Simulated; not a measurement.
# Yb, PBEsol +U with spin-orbit coupling: a self-consistent calculation at fixed positions

Program: an electronic-structure code (development build), plane waves with its own PAW datasets. The cell is a known structure type with other elements put in, at an estimated volume. It was generated, and needn't be a real material.

## Input

Lengths are in Å, energies in eV and positions fractional. Keys for the starting density, mixing and convergence are left out.

```yaml
crystal:
  lattice:
    - [-1.826956, 1.826956, 1.826956]
    - [1.826956, -1.826956, 1.826956]
    - [1.826956, 1.826956, -1.826956]
  atoms:
    - { symbol: Yb, position: [0.0, 0.0, 0.0], spin: 1, spin_axis: [0.57735, 0.57735, -0.57735] }
kpoints:
  mp_grid: { grid: [7, 7, 7], shift: [0.0, 0.0, 0.0] }
magnetization:
  noncollinear: true
  spin_orbit: true
scf:
  occupations: { method: cold, width: 0.124 }
hamiltonian:
  pseudopotentials: { kind: paw_fr }
  xc: pbesol
  hubbard:
    projectors: all-electron-ortho-atomic
    sites: [{ species: Yb, l: f, u_eff: 3.6 }]
basis:
  ecutwfc: 420
```

## Result

- Free energy: -13691.4488 eV per cell, -13691.4488 eV per atom (its zero depends on the PAW datasets)
- Energy extrapolated to zero smearing: -13691.4493 eV per cell
- Valence electrons: 24
- k-points at the start of the run: 44
- Spin: spinor wavefunctions, with every site's spin moment under 0.01 μB

Electrons near each atom are the smooth valence density's integral over a sphere (radii in Å: Yb 1.40). The spheres may overlap, only waves up to 11 Å⁻¹ are summed, and the values aren't ionic charges.

| Atom | Electrons |
|---|---|
| Yb 1 | 22.30 |

Eigenvalues of the Hubbard occupation matrices (spin and orbital together):

- Yb 1 4f: 0.97 0.97 0.97 0.97 0.98 0.98 0.99 0.99 0.99 0.99 0.99 0.99 1.00 1.00

Long-wave Fourier components of the smooth valence density, as its integral over the cell times exp(-iG·r), in electrons:

| h k l | d, Å | Re | Im |
|---|---|---|---|
| 0 0 1 | 2.584 | 14.9 | 0.00 |
| 0 1 0 | 2.584 | 14.9 | 0.00 |
| 0 1 -1 | 2.584 | 14.9 | 0.00 |
| 1 0 0 | 2.584 | 14.9 | 0.00 |
| 1 0 -1 | 2.584 | 14.9 | 0.00 |
| 1 -1 0 | 2.584 | 14.9 | 0.00 |
| 1 1 -1 | 1.827 | 10.8 | 0.00 |
| 1 -1 1 | 1.827 | 10.8 | 0.00 |
| 1 -1 -1 | 1.827 | 10.8 | 0.00 |
| 0 1 1 | 1.492 | 7.90 | 0.00 |
| 0 1 -2 | 1.492 | 7.90 | 0.00 |
| 0 2 -1 | 1.492 | 7.90 | 0.00 |
| 1 0 1 | 1.492 | 7.90 | 0.00 |
| 1 0 -2 | 1.492 | 7.90 | 0.00 |

This state isn't known to be the ground state.
